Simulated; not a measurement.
# Nb2As2Y2, PBE: a self-consistent calculation at fixed positions

Program: an electronic-structure code (development build), plane waves with its own PAW datasets. The cell is a known structure type with other elements put in, then strained and with its atoms displaced. It was generated, and needn't be a real material.

## Input

Lengths are in Å, energies in eV and positions fractional. Keys for the starting density, mixing and convergence are left out.

```yaml
crystal:
  lattice:
    - [1.955285, 3.336887, -0.026859]
    - [-1.912828, 3.312374, 0.000847]
    - [-0.081194, -0.04401, 11.360538]
  atoms:
    - { symbol: Nb, position: [0.946753, 0.994152, 0.343262] }
    - { symbol: Nb, position: [0.950684, 0.067936, 0.845361] }
    - { symbol: As, position: [0.341637, 0.312946, 0.457392] }
    - { symbol: As, position: [0.737079, 0.566451, 0.979387] }
    - { symbol: "Y", position: [0.597833, 0.676119, 0.65558] }
    - { symbol: "Y", position: [0.354521, 0.30073, 0.125895] }
kpoints:
  mp_grid: { grid: [5, 5, 2], shift: [0.5, 0.0, 0.0] }
magnetization:
  spin_polarized: false
scf:
  occupations: { method: fermi_dirac, width: 0.0488 }
  lower_state_search: "off"
hamiltonian:
  pseudopotentials: { kind: paw }
  xc: pbe
basis:
  ecutwfc: 420
```

## Result

- Free energy: -26514.5372 eV per cell, -4419.0895 eV per atom (its zero depends on the PAW datasets)
- Energy extrapolated to zero smearing: -26514.5045 eV per cell
- Valence electrons: 78
- k-points at the start of the run: 26
- Spin: not polarised

Electrons near each atom are the smooth valence density's integral over a sphere (radii in Å: Nb 1.40, As 1.40, Y 1.40). The spheres may overlap, only waves up to 11 Å⁻¹ are summed, and the values aren't ionic charges.

| Atom | Electrons |
|---|---|
| Nb 1 | 11.23 |
| Nb 2 | 11.35 |
| As 3 | 14.31 |
| As 4 | 14.52 |
| Y 5 | 8.86 |
| Y 6 | 8.94 |

Long-wave Fourier components of the smooth valence density, as its integral over the cell times exp(-iG·r), in electrons:

| h k l | d, Å | Re | Im |
|---|---|---|---|
| 0 0 1 | 11.359 | 2.03 | -0.84 |
| 0 0 2 | 5.680 | 12.8 | 13.2 |
| 0 0 3 | 3.787 | 4.42 | -6.93 |
| 1 0 0 | 3.362 | -0.71 | 5.33 |
| 0 1 0 | 3.325 | -4.01 | -8.84 |
| 1 1 0 | 3.324 | 0.80 | -0.35 |
| 1 0 -1 | 3.238 | 14.4 | 13.9 |
| 1 0 1 | 3.209 | -4.34 | 14.0 |
| 0 1 1 | 3.198 | -14.0 | 3.54 |
| 1 1 -1 | 3.197 | -13.5 | -16.8 |
| 1 1 1 | 3.184 | 15.1 | -10.8 |
| 0 1 -1 | 3.184 | 2.38 | 6.70 |
| 1 0 -2 | 2.914 | -5.01 | -15.6 |
| 0 1 2 | 2.880 | -10.4 | 5.99 |

This state isn't known to be the ground state.
